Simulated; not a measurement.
# Au2Zr6, r2SCAN: a self-consistent calculation at fixed positions

Program: an electronic-structure code (development build), plane waves with its own PAW datasets. The cell is a crystal's, with a point defect. It was generated, and needn't be a real material.

## Input

Lengths are in Å, energies in eV and positions fractional. Keys for the starting density, mixing and convergence are left out.

```yaml
crystal:
  lattice:
    - [5.472053, 0.021916, 0.000282]
    - [0.021916, 5.427393, 0.021247]
    - [0.000282, 0.021247, 5.40347]
  atoms:
    - { symbol: Au, position: [0.99556, 0.001481, 0.9885] }
    - { symbol: Zr, position: [0.497213, 0.49686, 0.495441] }
    - { symbol: Zr, position: [0.257329, 0.993989, 0.489805] }
    - { symbol: Zr, position: [0.494854, 0.75111, 0.975789] }
    - { symbol: Zr, position: [0.760768, 0.000809, 0.50063] }
    - { symbol: Zr, position: [0.506263, 0.246134, 0.994621] }
    - { symbol: Au, position: [0.996319, 0.500205, 0.746897] }
    - { symbol: Zr, position: [0.998704, 0.503917, 0.251284] }
kpoints:
  mp_grid: { grid: [4, 4, 4], shift: [0.5, 0.5, 0.5] }
magnetization:
  spin_polarized: false
scf:
  occupations: { method: fermi_dirac }
  lower_state_search: "off"
hamiltonian:
  pseudopotentials: { kind: paw }
  xc: r2scan
basis:
  ecutwfc: 500
```

## Result

- Free energy: -51498.7540 eV per cell, -6437.3443 eV per atom (its zero depends on the PAW datasets)
- Energy extrapolated to zero smearing: -51498.6243 eV per cell
- Valence electrons: 110
- k-points at the start of the run: 32
- Spin: not polarised

Electrons near each atom are the smooth valence density's integral over a sphere (radii in Å: Au 1.40, Zr 1.40). The spheres may overlap, only waves up to 11 Å⁻¹ are summed, and the values aren't ionic charges.

| Atom | Electrons |
|---|---|
| Au 1 | 18.00 |
| Zr 2 | 10.26 |
| Zr 3 | 10.22 |
| Zr 4 | 10.22 |
| Zr 5 | 10.21 |
| Zr 6 | 10.22 |
| Au 7 | 18.00 |
| Zr 8 | 10.08 |

Long-wave Fourier components of the smooth valence density, as its integral over the cell times exp(-iG·r), in electrons:

| h k l | d, Å | Re | Im |
|---|---|---|---|
| 1 0 0 | 5.472 | 13.7 | 0.80 |
| 0 1 0 | 5.427 | 0.34 | 0.23 |
| 0 0 1 | 5.403 | 6.27 | 8.83 |
| 1 1 0 | 3.869 | 0.81 | 0.35 |
| 1 0 1 | 3.845 | 5.25 | 6.96 |
| 1 0 -1 | 3.845 | 6.82 | -5.82 |
| 0 1 1 | 3.844 | 6.27 | -5.98 |
| 1 -1 0 | 3.838 | -0.93 | -0.06 |
| 0 1 -1 | 3.814 | 7.66 | 5.34 |
| 1 1 1 | 3.154 | 6.83 | -5.23 |
| 1 1 -1 | 3.137 | 5.46 | 5.36 |
| 1 -1 -1 | 3.137 | 6.87 | 5.72 |
| 1 -1 1 | 3.121 | 4.68 | -4.92 |
| 2 0 0 | 2.736 | 32.1 | 2.46 |

This state isn't known to be the ground state.
